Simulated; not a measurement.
# TmBr6LiCs2, PBE +U: a self-consistent calculation at fixed positions

Program: an electronic-structure code (development build), plane waves with its own PAW datasets. The cell is a known structure type with other elements put in, at an estimated volume. It was generated, and needn't be a real material.

## Input

Lengths are in Å, energies in eV and positions fractional. Keys for the starting density, mixing and convergence are left out.

```yaml
crystal:
  lattice:
    - [0.0, 7.7423448, 0.0]
    - [7.7423448, 0.0, 0.0]
    - [3.8711719, 3.8711719, -5.5470546]
  atoms:
    - { symbol: Tm, position: [0.0, 0.0, 0.0] }
    - { symbol: Br, position: [0.2501, 0.2501, 0.4998] }
    - { symbol: Br, position: [0.7499, 0.7499, 0.5002] }
    - { symbol: Li, position: [0.5, 0.5, 0.0] }
    - { symbol: Br, position: [0.2507, 0.2507, 0.0] }
    - { symbol: Br, position: [0.2507, 0.7493, 0.0] }
    - { symbol: Br, position: [0.7493, 0.7493, 0.0] }
    - { symbol: Br, position: [0.7493, 0.2507, 0.0] }
    - { symbol: Cs, position: [0.75, 0.25, 0.5] }
    - { symbol: Cs, position: [0.25, 0.75, 0.5] }
kpoints:
  mp_grid: { grid: [3, 3, 3], shift: [0.0, 0.0, 0.5] }
magnetization:
  spin_polarized: true
scf:
  occupations: { method: cold, width: 0.0635 }
hamiltonian:
  pseudopotentials: { kind: paw }
  xc: pbe
  hubbard:
    projectors: all-electron-ortho-atomic
    sites: [{ species: Tm, l: f, u_eff: 5.99 }]
basis:
  ecutwfc: 420
```

## Result

- Free energy: -41173.8618 eV per cell, -4117.3862 eV per atom (its zero depends on the PAW datasets)
- Energy extrapolated to zero smearing: -41173.8618 eV per cell
- Valence electrons: 86
- k-points at the start of the run: 14 (the crystal's symmetry wasn't imposed)
- Spin: collinear
- Total spin moment of the cell: about 2.0 μB

Electrons near each atom are the smooth valence density's integral over a sphere (radii in Å: Tm 1.40, Br 1.40, Li 1.40, Cs 1.40). The spheres may overlap, only waves up to 11 Å⁻¹ are summed, and the values aren't ionic charges. The spin moments are the program's own, from other spheres that don't overlap.

| Atom | Electrons | Spin moment, μB |
|---|---|---|
| Tm 1 | 20.66 | 1.96 |
| Br 2 | 6.12 | 0.00 |
| Br 3 | 6.12 | 0.00 |
| Li 4 | 2.50 | 0.00 |
| Br 5 | 6.13 | 0.00 |
| Br 6 | 6.13 | 0.00 |
| Br 7 | 6.13 | 0.00 |
| Br 8 | 6.13 | 0.00 |
| Cs 9 | 6.67 | 0.00 |
| Cs 10 | 6.67 | 0.00 |

Eigenvalues of the Hubbard occupation matrices (spin up; spin down):

- Tm 1 4f: 1.00 1.00 1.00 1.00 1.00 1.00 1.00; 0.03 0.03 1.00 1.00 1.00 1.00 1.00

Long-wave Fourier components of the smooth valence density, as its integral over the cell times exp(-iG·r), in electrons:

| h k l | d, Å | Re | Im |
|---|---|---|---|
| 0 1 0 | 6.349 | 17.9 | 0.00 |
| 1 0 0 | 6.349 | 17.9 | 0.00 |
| 0 1 1 | 6.349 | 17.9 | 0.00 |
| 1 0 1 | 6.349 | 17.9 | 0.00 |
| 0 0 1 | 5.547 | 20.6 | 0.00 |
| 1 -1 0 | 5.475 | 20.6 | 0.00 |
| 1 1 1 | 5.475 | 20.6 | 0.00 |
| 1 1 0 | 3.897 | 20.2 | 0.00 |
| 1 -1 1 | 3.897 | 20.2 | 0.00 |
| 1 -1 -1 | 3.897 | 20.2 | 0.00 |
| 1 1 2 | 3.897 | 20.2 | 0.00 |
| 0 2 1 | 3.871 | 20.1 | 0.00 |
| 2 0 1 | 3.871 | 20.1 | 0.00 |
| 0 1 -1 | 3.337 | 14.5 | 0.00 |

This state isn't known to be the ground state. An open f shell has many self-consistent states, and a run often ends in a higher one.
